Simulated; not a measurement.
# Te8Ti8, PBE +U: a self-consistent calculation at fixed positions

Program: an electronic-structure code (development build), plane waves with its own PAW datasets. The cell is strained, with displaced atoms. It was generated, and needn't be a real material.

## Input

Lengths are in Å, energies in eV and positions fractional. Keys for the starting density, mixing and convergence are left out.

```yaml
crystal:
  lattice:
    - [5.667572, 3.270327, 0.074106]
    - [-3.919209, 6.784575, -0.081397]
    - [0.095665, -0.023088, 6.384047]
  atoms:
    - { symbol: Te, position: [0.159076, 0.241116, 0.239821] }
    - { symbol: Te, position: [0.159054, 0.755519, 0.251751] }
    - { symbol: Te, position: [0.68011, 0.998673, 0.257719] }
    - { symbol: Te, position: [0.660097, 0.509692, 0.259462] }
    - { symbol: Te, position: [0.330757, 0.003718, 0.748496] }
    - { symbol: Te, position: [0.329944, 0.496747, 0.757803] }
    - { symbol: Te, position: [0.846878, 0.242737, 0.754056] }
    - { symbol: Te, position: [0.824063, 0.752609, 0.748078] }
    - { symbol: Ti, position: [0.005684, 0.005274, 0.991806], spin: 1.0 }
    - { symbol: Ti, position: [0.998574, 0.493198, 0.00707], spin: 1.0 }
    - { symbol: Ti, position: [0.505216, 0.24611, 0.994328], spin: -1.0 }
    - { symbol: Ti, position: [0.493134, 0.757128, 0.999883], spin: -1.0 }
    - { symbol: Ti, position: [0.000409, 0.005062, 0.497595], spin: -1.0 }
    - { symbol: Ti, position: [0.997325, 0.495311, 0.498938], spin: -1.0 }
    - { symbol: Ti, position: [0.504579, 0.246441, 0.50545], spin: 1.0 }
    - { symbol: Ti, position: [0.502381, 0.744756, 0.496821], spin: 1.0 }
kpoints:
  mp_grid: { grid: [3, 3, 3], shift: [0.0, 0.0, 0.5] }
magnetization:
  spin_polarized: true
scf:
  occupations: { method: fermi_dirac, width: 0.0349 }
hamiltonian:
  pseudopotentials: { kind: paw }
  xc: pbe
  hubbard:
    sites: [{ species: Ti, l: d, u_eff: 6.65 }]
    projectors: all-electron-ortho-atomic
basis:
  ecutwfc: 420
```

## Result

- Free energy: -75811.6387 eV per cell, -4738.2274 eV per atom (its zero depends on the PAW datasets)
- Energy extrapolated to zero smearing: -75811.6387 eV per cell
- Valence electrons: 224
- k-points at the start of the run: 14
- Spin: collinear

Electrons near each atom are the smooth valence density's integral over a sphere (radii in Å: Te 1.40, Ti 1.40). The spheres may overlap, only waves up to 11 Å⁻¹ are summed, and the values aren't ionic charges. The spin moments are the program's own, from other spheres that don't overlap.

| Atom | Electrons | Spin moment, μB |
|---|---|---|
| Te 1 | 14.59 | 0.00 |
| Te 2 | 14.56 | 0.00 |
| Te 3 | 14.58 | 0.00 |
| Te 4 | 14.58 | 0.00 |
| Te 5 | 14.60 | 0.00 |
| Te 6 | 14.56 | 0.00 |
| Te 7 | 14.62 | 0.00 |
| Te 8 | 14.55 | 0.00 |
| Ti 9 | 11.09 | 1.53 |
| Ti 10 | 10.96 | 1.57 |
| Ti 11 | 10.92 | -1.58 |
| Ti 12 | 10.95 | -1.57 |
| Ti 13 | 11.08 | -1.55 |
| Ti 14 | 10.92 | -1.60 |
| Ti 15 | 10.91 | 1.60 |
| Ti 16 | 11.02 | 1.53 |

Long-wave Fourier components of the smooth valence density, as its integral over the cell times exp(-iG·r), in electrons:

| h k l | d, Å | Re | Im |
|---|---|---|---|
| 0 1 0 | 7.834 | 2.92 | -1.10 |
| 1 0 0 | 6.542 | 2.49 | 0.66 |
| 0 0 1 | 6.382 | -0.05 | 0.42 |
| 1 -1 0 | 5.022 | 3.25 | 3.02 |
| 1 1 0 | 5.021 | 0.54 | -3.23 |
| 0 1 -1 | 5.000 | -2.15 | -2.17 |
| 0 1 1 | 4.898 | 2.54 | -1.18 |
| 1 0 1 | 4.620 | 2.18 | -4.43 |
| 1 0 -1 | 4.518 | -0.38 | -1.47 |
| 1 -1 1 | 4.007 | -1.45 | 1.09 |
| 1 1 1 | 3.953 | -1.06 | -1.76 |
| 1 1 -1 | 3.939 | 0.49 | 1.01 |
| 0 2 0 | 3.917 | 0.06 | -2.93 |
| 1 -1 -1 | 3.889 | 0.07 | 1.31 |

This state isn't known to be the ground state.
